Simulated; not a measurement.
# Sr4N2, r2SCAN: a self-consistent calculation at fixed positions

Program: an electronic-structure code (development build), plane waves with its own PAW datasets. The cell is strained, with displaced atoms. It was generated, and needn't be a real material.

## Input

Lengths are in Å, energies in eV and positions fractional. Keys for the starting density, mixing and convergence are left out.

```yaml
crystal:
  lattice:
    - [5.599876, 3.393786, -0.180014]
    - [-1.800945, 3.280025, -0.081425]
    - [1.78107, 0.91868, 6.368598]
  atoms:
    - { symbol: Sr, position: [0.233784, 0.499895, 0.825671] }
    - { symbol: Sr, position: [0.720393, 0.023156, 0.781792] }
    - { symbol: Sr, position: [0.272713, 0.017554, 0.198174] }
    - { symbol: Sr, position: [0.761485, 0.485795, 0.204237] }
    - { symbol: "N", position: [0.025637, 0.975826, 0.006004] }
    - { symbol: "N", position: [0.496019, 0.489478, 0.010771] }
kpoints:
  mp_grid: { grid: [3, 5, 3], shift: [0.0, 0.0, 0.5] }
magnetization:
  spin_polarized: false
scf:
  occupations: { method: fermi_dirac }
  lower_state_search: "off"
hamiltonian:
  pseudopotentials: { kind: paw }
  xc: r2scan
basis:
  ecutwfc: 500
```

## Result

- Free energy: -14993.2130 eV per cell, -2498.8688 eV per atom (its zero depends on the PAW datasets)
- Energy extrapolated to zero smearing: -14993.1708 eV per cell
- Valence electrons: 50
- k-points at the start of the run: 23
- Spin: not polarised

Electrons near each atom are the smooth valence density's integral over a sphere (radii in Å: Sr 1.40, N 1.02). The spheres may overlap, only waves up to 11 Å⁻¹ are summed, and the values aren't ionic charges.

| Atom | Electrons |
|---|---|
| Sr 1 | 8.32 |
| Sr 2 | 8.12 |
| Sr 3 | 8.27 |
| Sr 4 | 8.16 |
| N 5 | 4.82 |
| N 6 | 4.86 |

Long-wave Fourier components of the smooth valence density, as the integral over the cell of the density times exp(-iG·r), in electrons:

| h k l | d, Å | Re | Im |
|---|---|---|---|
| 0 0 1 | 6.417 | 19.9 | -0.83 |
| 1 0 0 | 6.293 | -1.29 | -1.00 |
| 1 0 1 | 5.275 | -0.58 | -3.13 |
| 1 0 -1 | 3.979 | 0.24 | -2.62 |
| 0 1 0 | 3.736 | -0.16 | -1.64 |
| 1 1 0 | 3.290 | 5.92 | 0.46 |
| 0 1 -1 | 3.289 | -0.97 | -0.70 |
| 1 0 2 | 3.241 | 2.58 | -2.01 |
| 0 0 2 | 3.208 | -7.93 | -0.55 |
| 2 0 1 | 3.193 | 6.11 | -1.25 |
| 0 1 1 | 3.171 | -1.40 | 0.40 |
| 2 0 0 | 3.146 | -11.7 | -1.68 |
| 1 -1 0 | 3.140 | 4.45 | -1.59 |
| 1 1 1 | 3.063 | -11.2 | 0.64 |

This state isn't known to be the ground state.
